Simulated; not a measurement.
# O2Bi2I2SrCa, PBE: a self-consistent calculation at fixed positions

Program: an electronic-structure code (development build), plane waves with its own PAW datasets. The cell is a crystal's, with a point defect. It was generated, and needn't be a real material.

## Input

Lengths are in Å, energies in eV and positions fractional. Keys for the starting density, mixing and convergence are left out.

```yaml
crystal:
  lattice:
    - [2.990454, 3.00116, 0.002827]
    - [2.989713, -3.000419, 0.004953]
    - [-0.019725, 0.005391, -15.137415]
  atoms:
    - { symbol: O, position: [0.252929, 0.237181, 0.004011] }
    - { symbol: O, position: [0.771485, 0.748019, 0.003329] }
    - { symbol: Bi, position: [0.227138, 0.739562, 0.910142] }
    - { symbol: Bi, position: [0.741523, 0.244618, 0.087015] }
    - { symbol: I, position: [0.254261, 0.268553, 0.495384] }
    - { symbol: I, position: [0.745274, 0.76557, 0.497645] }
    - { symbol: Sr, position: [0.228292, 0.752836, 0.600199] }
    - { symbol: Ca, position: [0.745613, 0.260078, 0.40315] }
kpoints:
  mp_grid: { grid: [4, 4, 2], shift: [0.0, 0.0, 0.0] }
magnetization:
  spin_polarized: false
scf:
  occupations: { method: fermi_dirac }
  lower_state_search: "off"
hamiltonian:
  pseudopotentials: { kind: paw }
  xc: pbe
total_charge: -2
basis:
  ecutwfc: 420
```

## Result

- Free energy: -46290.1389 eV per cell, -5786.2674 eV per atom (its zero depends on the PAW datasets)
- Energy extrapolated to zero smearing: -46290.0250 eV per cell
- Valence electrons: 98
- k-points at the start of the run: 20
- Spin: not polarised

Electrons near each atom are the smooth valence density's integral over a sphere (radii in Å: O 0.95, Bi 1.40, I 1.40, Sr 1.40, Ca 1.40). The spheres may overlap, only waves up to 11 Å⁻¹ are summed, and the values aren't ionic charges.

| Atom | Electrons |
|---|---|
| O 1 | 5.50 |
| O 2 | 5.51 |
| Bi 3 | 12.63 |
| Bi 4 | 12.65 |
| I 5 | 15.78 |
| I 6 | 15.79 |
| Sr 7 | 8.71 |
| Ca 8 | 9.24 |

Long-wave Fourier components of the smooth valence density, as its integral over the cell times exp(-iG·r), in electrons:

| h k l | d, Å | Re | Im |
|---|---|---|---|
| 0 0 1 | 15.137 | -12.3 | -0.65 |
| 0 0 2 | 7.569 | 59.8 | 1.20 |
| 0 0 3 | 5.046 | -14.8 | -3.23 |
| 1 0 0 | 4.237 | 1.52 | 0.84 |
| 0 1 0 | 4.236 | -0.55 | -0.69 |
| 0 1 -1 | 4.081 | 19.0 | 0.76 |
| 1 0 -1 | 4.081 | -16.4 | -2.29 |
| 1 0 1 | 4.079 | 19.5 | 1.06 |
| 0 1 1 | 4.077 | -17.8 | 0.36 |
| 0 0 4 | 3.784 | 12.5 | 1.65 |
| 0 1 -2 | 3.700 | 4.90 | 0.65 |
| 1 0 -2 | 3.699 | -5.16 | 0.12 |
| 1 0 2 | 3.695 | 5.98 | 1.52 |
| 0 1 2 | 3.692 | -5.14 | -2.14 |

This state isn't known to be the ground state.
